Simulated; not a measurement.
# Sn3Ho, PBE: a self-consistent calculation at fixed positions

Program: an electronic-structure code (development build), plane waves with its own PAW datasets. The cell is a known structure type with other elements put in, at an estimated volume. It was generated, and needn't be a real material.

## Input

Lengths are in Å, energies in eV and positions fractional. Keys for the starting density, mixing and convergence are left out.

```yaml
crystal:
  lattice:
    - [4.610642, 0.0, 0.0]
    - [0.0, 4.610642, 0.0]
    - [0.0, 0.0, 4.610642]
  atoms:
    - { symbol: Sn, position: [0.0, 0.5, 0.5] }
    - { symbol: Sn, position: [0.5, 0.0, 0.5] }
    - { symbol: Sn, position: [0.5, 0.5, 0.0] }
    - { symbol: Ho, position: [0.0, 0.0, 0.0] }
kpoints:
  mp_grid: { grid: [4, 4, 4], shift: [0.0, 0.0, 0.0] }
magnetization:
  spin_polarized: false
scf:
  occupations: { method: fermi_dirac }
  lower_state_search: "off"
hamiltonian:
  pseudopotentials: { kind: paw }
  xc: pbe
basis:
  ecutwfc: 420
```

## Result

- Free energy: -29391.6218 eV per cell, -7347.9055 eV per atom (its zero depends on the PAW datasets)
- Energy extrapolated to zero smearing: -29391.3138 eV per cell
- Valence electrons: 63
- k-points at the start of the run: 10
- Spin: not polarised

Electrons near each atom are the smooth valence density's integral over a sphere (radii in Å: Sn 1.40, Ho 1.40). The spheres may overlap, only waves up to 11 Å⁻¹ are summed, and the values aren't ionic charges.

| Atom | Electrons |
|---|---|
| Sn 1 | 12.25 |
| Sn 2 | 12.25 |
| Sn 3 | 12.25 |
| Ho 4 | 19.03 |

Long-wave Fourier components of the smooth valence density, as its integral over the cell times exp(-iG·r), in electrons:

| h k l | d, Å | Re | Im |
|---|---|---|---|
| 0 0 1 | 4.611 | 6.19 | 0.00 |
| 0 1 0 | 4.611 | 6.19 | 0.00 |
| 1 0 0 | 4.611 | 6.19 | 0.00 |
| 0 1 1 | 3.260 | 5.57 | 0.00 |
| 0 1 -1 | 3.260 | 5.57 | 0.00 |
| 1 0 1 | 3.260 | 5.57 | 0.00 |
| 1 0 -1 | 3.260 | 5.57 | 0.00 |
| 1 1 0 | 3.260 | 5.57 | 0.00 |
| 1 -1 0 | 3.260 | 5.57 | 0.00 |
| 1 1 1 | 2.662 | 34.2 | 0.00 |
| 1 1 -1 | 2.662 | 34.2 | 0.00 |
| 1 -1 1 | 2.662 | 34.2 | 0.00 |
| 1 -1 -1 | 2.662 | 34.2 | 0.00 |
| 0 0 2 | 2.305 | 29.6 | 0.00 |

This state isn't known to be the ground state.
